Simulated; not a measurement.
# SiOs2Ho, a composed functional: a self-consistent calculation at fixed positions

Program: an electronic-structure code (development build), plane waves with its own PAW datasets. The system is an isolated atom, molecule or cluster in a periodic box.

## Input

Lengths are in Å, energies in eV and positions fractional. Keys for the starting density, mixing and convergence are left out.

```yaml
crystal:
  lattice:
    - [13.441801, 0.0, 0.0]
    - [0.0, 13.441801, 0.0]
    - [0.0, 0.0, 13.441801]
  atoms:
    - { symbol: Si, position: [0.5, 0.5, 0.5] }
    - { symbol: Os, position: [0.5, 0.348527731, 0.406989476], spin: 2 }
    - { symbol: Os, position: [0.348527731, 0.5, 0.406989476], spin: 2 }
    - { symbol: Ho, position: [0.651472269, 0.348527731, 0.584490476], spin: 4 }
kpoints:
  mp_grid: { grid: [1, 1, 1], shift: [0.0, 0.0, 0.0] }
magnetization:
  spin_polarized: true
scf:
  occupations: { method: gaussian, width: 0.1651 }
hamiltonian:
  pseudopotentials: { kind: paw }
  xc: { exchange: { rpw86: 0.38, slater: 0.62 }, correlation: vwn5 }
basis:
  ecutwfc: 420
```

## Result

- Free energy: -34420.1827 eV per cell, -8605.0457 eV per atom (its zero depends on the PAW datasets)
- Energy extrapolated to zero smearing: -34420.1185 eV per cell
- Valence electrons: 57
- k-points at the start of the run: 1
- Spin: collinear
- Total spin moment of the cell: about 7.0 μB

Electrons near each atom are the smooth valence density's integral over a sphere (radii in Å: Si 1.40, Os 1.40, Ho 1.40). The spheres may overlap, only waves up to 11 Å⁻¹ are summed, and the values aren't ionic charges. The spin moments are the program's own, from other spheres that don't overlap.

| Atom | Electrons | Spin moment, μB |
|---|---|---|
| Si 1 | 3.27 | -0.10 |
| Os 2 | 14.45 | 1.15 |
| Os 3 | 14.40 | 1.61 |
| Ho 4 | 18.79 | 3.21 |

Long-wave Fourier components of the smooth valence density, as its integral over the cell times exp(-iG·r), in electrons:

| h k l | d, Å | Re | Im |
|---|---|---|---|
| 0 0 1 | 13.442 | -47.2 | -7.06 |
| 0 1 0 | 13.442 | -40.1 | -29.1 |
| 1 0 0 | 13.442 | -40.2 | 3.67 |
| 0 1 1 | 9.505 | 34.4 | 31.5 |
| 0 1 -1 | 9.505 | 32.1 | 16.7 |
| 1 0 1 | 9.505 | 18.7 | 3.95 |
| 1 0 -1 | 9.505 | 48.1 | -10.9 |
| 1 1 0 | 9.505 | 40.7 | 24.6 |
| 1 -1 0 | 9.505 | 14.9 | -18.6 |
| 1 1 1 | 7.761 | -20.9 | -19.7 |
| 1 1 -1 | 7.761 | -47.0 | -20.1 |
| 1 -1 1 | 7.761 | -3.25 | 3.18 |
| 1 -1 -1 | 7.761 | -21.3 | 28.1 |
| 0 0 2 | 6.721 | 23.5 | 9.82 |

A later search on this cell and these settings reached a state 3.5 meV per atom lower, so the state above isn't the ground state.
